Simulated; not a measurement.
# Ni8Tm2Rh2, PBE: a self-consistent calculation at fixed positions

Program: an electronic-structure code (development build), plane waves with its own PAW datasets. The cell is a known structure type with other elements put in, at an estimated volume. It was generated, and needn't be a real material.

## Input

Lengths are in Å, energies in eV and positions fractional. Keys for the starting density, mixing and convergence are left out.

```yaml
crystal:
  lattice:
    - [5.096822, 0.0, 0.0]
    - [-2.548411, 4.413982, 0.0]
    - [0.0, 0.0, 7.107806]
  atoms:
    - { symbol: Ni, position: [0.3333, 0.6667, 0.0] }
    - { symbol: Ni, position: [0.6666, 0.3333, 0.0] }
    - { symbol: Tm, position: [0.0, 0.0, 0.0] }
    - { symbol: Ni, position: [0.5, 0.0, 0.287] }
    - { symbol: Ni, position: [0.5, 0.5, 0.287] }
    - { symbol: Ni, position: [0.0, 0.5, 0.287] }
    - { symbol: Ni, position: [0.0, 0.5, 0.713] }
    - { symbol: Ni, position: [0.5, 0.5, 0.713] }
    - { symbol: Ni, position: [0.5, 0.0, 0.713] }
    - { symbol: Rh, position: [0.3333, 0.6667, 0.5] }
    - { symbol: Rh, position: [0.6666, 0.3333, 0.5] }
    - { symbol: Tm, position: [0.0, 0.0, 0.5] }
kpoints:
  mp_grid: { grid: [4, 4, 3], shift: [0.0, 0.0, 0.0] }
magnetization:
  spin_polarized: false
scf:
  occupations: { method: gaussian, width: 0.0558 }
  lower_state_search: "off"
hamiltonian:
  pseudopotentials: { kind: paw }
  xc: pbe
basis:
  ecutwfc: 420
```

## Result

- Free energy: -85339.2968 eV per cell, -7111.6081 eV per atom (its zero depends on the PAW datasets)
- Energy extrapolated to zero smearing: -85339.2421 eV per cell
- Valence electrons: 224
- k-points at the start of the run: 14
- Spin: not polarised

Electrons near each atom are the smooth valence density's integral over a sphere (radii in Å: Ni 1.38, Tm 1.40, Rh 1.40). The spheres may overlap, only waves up to 11 Å⁻¹ are summed, and the values aren't ionic charges.

| Atom | Electrons |
|---|---|
| Ni 1 | 17.68 |
| Ni 2 | 17.68 |
| Tm 3 | 20.87 |
| Ni 4 | 18.64 |
| Ni 5 | 18.64 |
| Ni 6 | 18.64 |
| Ni 7 | 18.64 |
| Ni 8 | 18.64 |
| Ni 9 | 18.64 |
| Rh 10 | 17.87 |
| Rh 11 | 17.87 |
| Tm 12 | 21.07 |

Long-wave Fourier components of the smooth valence density, as its integral over the cell times exp(-iG·r), in electrons:

| h k l | d, Å | Re | Im |
|---|---|---|---|
| 0 0 1 | 7.108 | -20.5 | 0.00 |
| 0 1 0 | 4.414 | -22.9 | 0.00 |
| 1 0 0 | 4.414 | -22.9 | -0.01 |
| 1 -1 0 | 4.414 | -22.9 | -0.01 |
| 0 1 1 | 3.750 | 4.38 | 0.00 |
| 0 1 -1 | 3.750 | 4.38 | 0.00 |
| 1 0 1 | 3.750 | 4.38 | 0.00 |
| 1 0 -1 | 3.750 | 4.38 | 0.00 |
| 1 -1 1 | 3.750 | 4.38 | 0.00 |
| 1 -1 -1 | 3.750 | 4.38 | 0.00 |
| 0 0 2 | 3.554 | 9.61 | 0.00 |
| 0 1 2 | 2.768 | 30.4 | 0.00 |
| 0 1 -2 | 2.768 | 30.4 | 0.00 |
| 1 0 2 | 2.768 | 30.4 | -0.01 |

This state isn't known to be the ground state.
